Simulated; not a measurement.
# Ba3Cd2Sb4, r2SCAN: a self-consistent calculation at fixed positions

Program: an electronic-structure code (development build), plane waves with its own PAW datasets. The cell is strained, with displaced atoms. It was generated, and needn't be a real material.

## Input

Lengths are in Å, energies in eV and positions fractional. Keys for the starting density, mixing and convergence are left out.

```yaml
crystal:
  lattice:
    - [-0.059377, 5.013147, -0.09804]
    - [8.853084, -2.615356, -0.321271]
    - [3.169654, 0.107839, -7.264269]
  atoms:
    - { symbol: Ba, position: [0.128131, 0.28324, 0.396253] }
    - { symbol: Ba, position: [0.858108, 0.707184, 0.611481] }
    - { symbol: Ba, position: [0.012931, 0.010028, 0.988524] }
    - { symbol: Cd, position: [0.321759, 0.662125, 0.965036] }
    - { symbol: Cd, position: [0.663194, 0.33147, 0.021429] }
    - { symbol: Sb, position: [0.195392, 0.416359, 0.804458] }
    - { symbol: Sb, position: [0.793827, 0.600036, 0.20269] }
    - { symbol: Sb, position: [0.50251, 0.999481, 0.665873] }
    - { symbol: Sb, position: [0.522059, 0.999363, 0.303288] }
kpoints:
  mp_grid: { grid: [4, 3, 3], shift: [0.0, 0.5, 0.0] }
magnetization:
  spin_polarized: false
scf:
  occupations: { method: fermi_dirac }
  lower_state_search: "off"
hamiltonian:
  pseudopotentials: { kind: paw }
  xc: r2scan
basis:
  ecutwfc: 500
```

## Result

- Free energy: -60434.3426 eV per cell, -6714.9270 eV per atom (its zero depends on the PAW datasets)
- Energy extrapolated to zero smearing: -60434.3226 eV per cell
- Valence electrons: 130
- k-points at the start of the run: 19
- Spin: not polarised

Electrons near each atom are the smooth valence density's integral over a sphere (radii in Å: Ba 1.40, Cd 1.40, Sb 1.40). The spheres may overlap, only waves up to 11 Å⁻¹ are summed, and the values aren't ionic charges.

| Atom | Electrons |
|---|---|
| Ba 1 | 7.35 |
| Ba 2 | 7.36 |
| Ba 3 | 7.39 |
| Cd 4 | 18.71 |
| Cd 5 | 18.73 |
| Sb 6 | 13.22 |
| Sb 7 | 13.15 |
| Sb 8 | 13.18 |
| Sb 9 | 13.18 |

Long-wave Fourier components of the smooth valence density, as the integral over the cell of the density times exp(-iG·r), in electrons:

| h k l | d, Å | Re | Im |
|---|---|---|---|
| 0 1 0 | 7.935 | -10.2 | 0.30 |
| 0 0 1 | 7.120 | 29.0 | 1.09 |
| 0 1 1 | 7.057 | -27.0 | -3.08 |
| 1 -1 0 | 4.831 | -21.5 | 1.97 |
| 1 0 0 | 4.724 | -18.2 | 1.18 |
| 0 1 -1 | 4.422 | -24.3 | 1.41 |
| 0 2 1 | 4.377 | -20.2 | 0.36 |
| 1 0 1 | 4.285 | 18.1 | -0.72 |
| 1 -1 -1 | 4.184 | 14.0 | 0.29 |
| 0 2 0 | 3.967 | 11.2 | -2.55 |
| 0 1 2 | 3.962 | -2.31 | -7.23 |
| 1 -1 1 | 3.834 | -22.3 | -2.12 |
| 1 -2 -1 | 3.743 | 29.0 | -5.42 |
| 1 -2 0 | 3.710 | -9.72 | 0.19 |

This state isn't known to be the ground state.
